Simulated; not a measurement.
# Tl6N2Li12, PBE: a self-consistent calculation at fixed positions

Program: an electronic-structure code (development build), plane waves with its own PAW datasets. The cell is a slab in vacuum. It was generated, and needn't be a real material.

## Input

Lengths are in Å, energies in eV and positions fractional. Keys for the starting density, mixing and convergence are left out.

```yaml
crystal:
  lattice:
    - [6.39028, 0.0, 0.0]
    - [3.027334, -5.33481, 0.0]
    - [0.0, 0.0, 22.293337]
  atoms:
    - { symbol: Tl, position: [0.26846, 0.279142, 0.204188] }
    - { symbol: Tl, position: [0.586261, 0.611687, 0.44314] }
    - { symbol: Tl, position: [0.919053, 0.978066, 0.142819] }
    - { symbol: Tl, position: [0.245473, 0.300346, 0.384214] }
    - { symbol: Tl, position: [0.312643, 0.277145, 0.037295] }
    - { symbol: Tl, position: [0.612083, 0.605355, 0.259549] }
    - { symbol: "N", position: [0.61798, 0.620799, 0.078564] }
    - { symbol: "N", position: [0.908835, 0.96364, 0.325042] }
    - { symbol: Li, position: [0.375654, 0.757656, 0.048577] }
    - { symbol: Li, position: [0.708331, 0.080239, 0.277861] }
    - { symbol: Li, position: [0.744601, 0.726548, 0.041604] }
    - { symbol: Li, position: [0.049117, 0.077046, 0.284748] }
    - { symbol: Li, position: [0.848281, 0.494298, 0.13252] }
    - { symbol: Li, position: [0.156256, 0.846125, 0.368766] }
    - { symbol: Li, position: [0.475191, 0.547107, 0.135135] }
    - { symbol: Li, position: [0.807976, 0.858095, 0.372362] }
    - { symbol: Li, position: [0.758418, 0.371692, 0.046732] }
    - { symbol: Li, position: [0.077465, 0.701785, 0.285083] }
    - { symbol: Li, position: [0.485293, 0.86641, 0.130589] }
    - { symbol: Li, position: [0.787624, 0.21454, 0.369098] }
kpoints:
  mp_grid: { grid: [3, 4, 1], shift: [0.5, 0.5, 0.0] }
magnetization:
  spin_polarized: false
scf:
  occupations: { method: fermi_dirac }
  lower_state_search: "off"
hamiltonian:
  pseudopotentials: { kind: paw }
  xc: pbe
basis:
  ecutwfc: 420
```

## Result

- Free energy: -71885.4594 eV per cell, -3594.2730 eV per atom (its zero depends on the PAW datasets)
- Energy extrapolated to zero smearing: -71885.3643 eV per cell
- Valence electrons: 124
- k-points at the start of the run: 6
- Spin: not polarised

Electrons near each atom are the smooth valence density's integral over a sphere (radii in Å: Tl 1.40, N 1.02, Li 1.40). The spheres may overlap, only waves up to 11 Å⁻¹ are summed, and the values aren't ionic charges.

| Atom | Electrons |
|---|---|
| Tl 1 | 11.27 |
| Tl 2 | 11.20 |
| Tl 3 | 11.24 |
| Tl 4 | 11.21 |
| Tl 5 | 11.22 |
| Tl 6 | 11.24 |
| N 7 | 5.27 |
| N 8 | 5.26 |
| Li 9 | 4.32 |
| Li 10 | 4.21 |
| Li 11 | 4.27 |
| Li 12 | 3.83 |
| Li 13 | 3.50 |
| Li 14 | 3.70 |
| Li 15 | 3.55 |
| Li 16 | 4.19 |
| Li 17 | 4.25 |
| Li 18 | 3.67 |
| Li 19 | 3.58 |
| Li 20 | 3.80 |

Long-wave Fourier components of the smooth valence density, as its integral over the cell times exp(-iG·r), in electrons:

| h k l | d, Å | Re | Im |
|---|---|---|---|
| 0 0 1 | 22.293 | 10.5 | -82.2 |
| 0 0 2 | 11.147 | -5.87 | -3.92 |
| 0 0 3 | 7.431 | 7.59 | -26.8 |
| 0 0 4 | 5.573 | -7.54 | -4.62 |
| 1 0 0 | 5.558 | -10.8 | 0.04 |
| 1 1 0 | 5.406 | -4.50 | -6.74 |
| 1 0 1 | 5.393 | 0.03 | -1.83 |
| 1 0 -1 | 5.393 | -2.99 | -4.22 |
| 0 1 0 | 5.335 | -9.56 | -4.55 |
| 1 1 1 | 5.254 | -7.29 | 3.22 |
| 1 1 -1 | 5.254 | -3.99 | 3.50 |
| 0 1 1 | 5.188 | -0.25 | -3.63 |
| 0 1 -1 | 5.188 | 5.06 | -6.98 |
| 1 0 2 | 4.974 | -10.1 | -0.45 |

This state isn't known to be the ground state.
